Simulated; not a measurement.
# Ni2F4Ba2, PBE +U: a self-consistent calculation at fixed positions

Program: an electronic-structure code (development build), plane waves with its own PAW datasets. The cell is a known structure type with other elements put in, then strained and with its atoms displaced. It was generated, and needn't be a real material.

## Input

Lengths are in Å, energies in eV and positions fractional. Keys for the starting density, mixing and convergence are left out.

```yaml
crystal:
  lattice:
    - [2.794709, 4.854908, 0.063908]
    - [2.9626, -4.959475, 0.067673]
    - [-0.108618, 0.001936, -4.803914]
  atoms:
    - { symbol: Ni, position: [0.020015, 0.972645, 0.976439], spin: 2, spin_axis: [0.20472, 0.39143, -0.89715] }
    - { symbol: Ni, position: [0.946499, 0.996318, 0.500029], spin: 2, spin_axis: [0.24117, 0.38379, 0.89137] }
    - { symbol: F, position: [0.328542, 0.145254, 0.736059] }
    - { symbol: F, position: [0.659811, 0.800506, 0.257642] }
    - { symbol: F, position: [0.160117, 0.333615, 0.228857] }
    - { symbol: F, position: [0.835583, 0.663621, 0.752042] }
    - { symbol: Ba, position: [0.32594, 0.619024, 0.730227] }
    - { symbol: Ba, position: [0.669649, 0.323087, 0.251581] }
kpoints:
  mp_grid: { grid: [4, 4, 4], shift: [0.5, 0.5, 0.0] }
magnetization:
  noncollinear: true
  spin_orbit: false
scf:
  occupations: { method: fermi_dirac }
hamiltonian:
  pseudopotentials: { kind: paw }
  xc: pbe
  hubbard:
    projectors: all-electron-ortho-atomic
    sites: [{ species: Ni, l: d, u_eff: 4.66 }]
basis:
  ecutwfc: 420
```

## Result

- Free energy: -26813.0449 eV per cell, -3351.6306 eV per atom (its zero depends on the PAW datasets)
- Energy extrapolated to zero smearing: -26812.9928 eV per cell
- Valence electrons: 84
- k-points at the start of the run: 64
- Spin: spinor wavefunctions
- Total spin moment of the cell: about (0.0, 0.0, -0.5) μB

Electrons near each atom are the smooth valence density's integral over a sphere (radii in Å: Ni 1.38, F 0.96, Ba 1.40). The spheres may overlap, only waves up to 11 Å⁻¹ are summed, and the values aren't ionic charges. The spin moments are the program's own, under a smooth weight round each atom that overlaps its neighbours', so an atom can show some of a neighbour's spin and they needn't add up to the total.

| Atom | Electrons | Spin moment (x, y, z), μB |
|---|---|---|
| Ni 1 | 17.88 | 0.00, 0.04, -1.02 |
| Ni 2 | 17.92 | 0.00, -0.03, 0.86 |
| F 3 | 6.72 | 0.00, 0.00, -0.05 |
| F 4 | 6.75 | 0.00, 0.00, 0.04 |
| F 5 | 6.70 | 0.00, 0.00, -0.04 |
| F 6 | 6.75 | 0.00, 0.00, -0.07 |
| Ba 7 | 7.36 | 0.00, 0.00, -0.02 |
| Ba 8 | 7.36 | 0.00, 0.00, -0.02 |

Eigenvalues of the Hubbard occupation matrices (spin and orbital together):

- Ni 1 3d: 0.07 0.88 0.96 0.98 0.98 0.98 0.99 0.99 0.99 0.99
- Ni 2 3d: 0.09 0.95 0.95 0.97 0.98 0.98 0.98 0.99 0.99 0.99

Long-wave Fourier components of the smooth valence density, as its integral over the cell times exp(-iG·r), in electrons:

| h k l | d, Å | Re | Im |
|---|---|---|---|
| 0 1 0 | 5.039 | 23.9 | 2.65 |
| 1 -1 0 | 4.905 | 37.8 | 0.35 |
| 1 0 0 | 4.886 | 25.4 | 3.06 |
| 0 0 1 | 4.800 | -0.98 | 2.37 |
| 0 1 -1 | 3.546 | 6.26 | -1.17 |
| 1 0 -1 | 3.493 | -6.21 | -9.08 |
| 1 -1 -1 | 3.431 | -12.7 | -10.4 |
| 1 -1 1 | 3.430 | 12.9 | -6.22 |
| 0 1 1 | 3.409 | -7.47 | 3.93 |
| 1 0 1 | 3.360 | 8.98 | -4.04 |
| 1 -2 0 | 2.886 | 29.9 | -7.50 |
| 1 1 0 | 2.875 | 11.0 | 4.11 |
| 2 -1 0 | 2.800 | 28.2 | 2.89 |
| 0 2 0 | 2.519 | 13.0 | 2.36 |

This state isn't known to be the ground state.
